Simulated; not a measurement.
# CaB6, a composed functional: a self-consistent calculation at fixed positions

Program: an electronic-structure code (development build), plane waves with its own PAW datasets. The cell is disordered. It was generated, and needn't be a real material.

## Input

Lengths are in Å, energies in eV and positions fractional. Keys for the starting density, mixing and convergence are left out.

```yaml
crystal:
  lattice:
    - [5.282328, 0.426394, 0.059591]
    - [0.037769, 3.722111, 0.030961]
    - [0.579799, 0.401866, 3.674619]
  atoms:
    - { symbol: Ca, position: [0.650083, 0.950231, 0.575542] }
    - { symbol: B, position: [0.136676, 0.74658, 0.306305] }
    - { symbol: B, position: [0.210459, 0.28951, 0.598162] }
    - { symbol: B, position: [0.273812, 0.229169, 0.091083] }
    - { symbol: B, position: [0.877355, 0.595423, 0.061669] }
    - { symbol: B, position: [0.20524, 0.747522, 0.788984] }
    - { symbol: B, position: [0.949606, 0.099431, 0.984848] }
kpoints:
  mp_grid: { grid: [4, 5, 5], shift: [0.0, 0.0, 0.0] }
magnetization:
  spin_polarized: false
scf:
  occupations: { method: fermi_dirac, width: 0.0149 }
  lower_state_search: "off"
hamiltonian:
  pseudopotentials: { kind: paw }
  xc: { exchange: rpbe, correlation: lda }
basis:
  ecutwfc: 420
```

## Result

- Free energy: -2802.0623 eV per cell, -400.2946 eV per atom (its zero depends on the PAW datasets)
- Energy extrapolated to zero smearing: -2802.0623 eV per cell
- Valence electrons: 28
- k-points at the start of the run: 51
- Spin: not polarised

Electrons near each atom are the smooth valence density's integral over a sphere (radii in Å: Ca 1.40, B 1.15). The spheres may overlap, only waves up to 11 Å⁻¹ are summed, and the values aren't ionic charges.

| Atom | Electrons |
|---|---|
| Ca 1 | 8.74 |
| B 2 | 3.00 |
| B 3 | 2.99 |
| B 4 | 2.85 |
| B 5 | 2.91 |
| B 6 | 3.12 |
| B 7 | 3.10 |

Long-wave Fourier components of the smooth valence density, as its integral over the cell times exp(-iG·r), in electrons:

| h k l | d, Å | Re | Im |
|---|---|---|---|
| 1 0 0 | 5.205 | 1.58 | 0.31 |
| 0 1 0 | 3.687 | 6.06 | 2.13 |
| 0 0 1 | 3.665 | -2.48 | 2.59 |
| 1 0 1 | 3.261 | 3.49 | -4.89 |
| 1 1 0 | 3.116 | -5.28 | 4.22 |
| 1 -1 0 | 2.912 | -1.09 | 4.04 |
| 1 0 -1 | 2.788 | 5.35 | -0.72 |
| 0 1 1 | 2.745 | -4.46 | 0.89 |
| 1 1 1 | 2.628 | 2.69 | -4.45 |
| 2 0 0 | 2.603 | -3.71 | -4.55 |
| 0 1 -1 | 2.475 | -3.25 | -3.78 |
| 2 0 1 | 2.310 | 3.81 | 4.44 |
| 1 -1 1 | 2.292 | -1.25 | -4.78 |
| 1 -1 -1 | 2.268 | 4.46 | -3.31 |

This state isn't known to be the ground state.
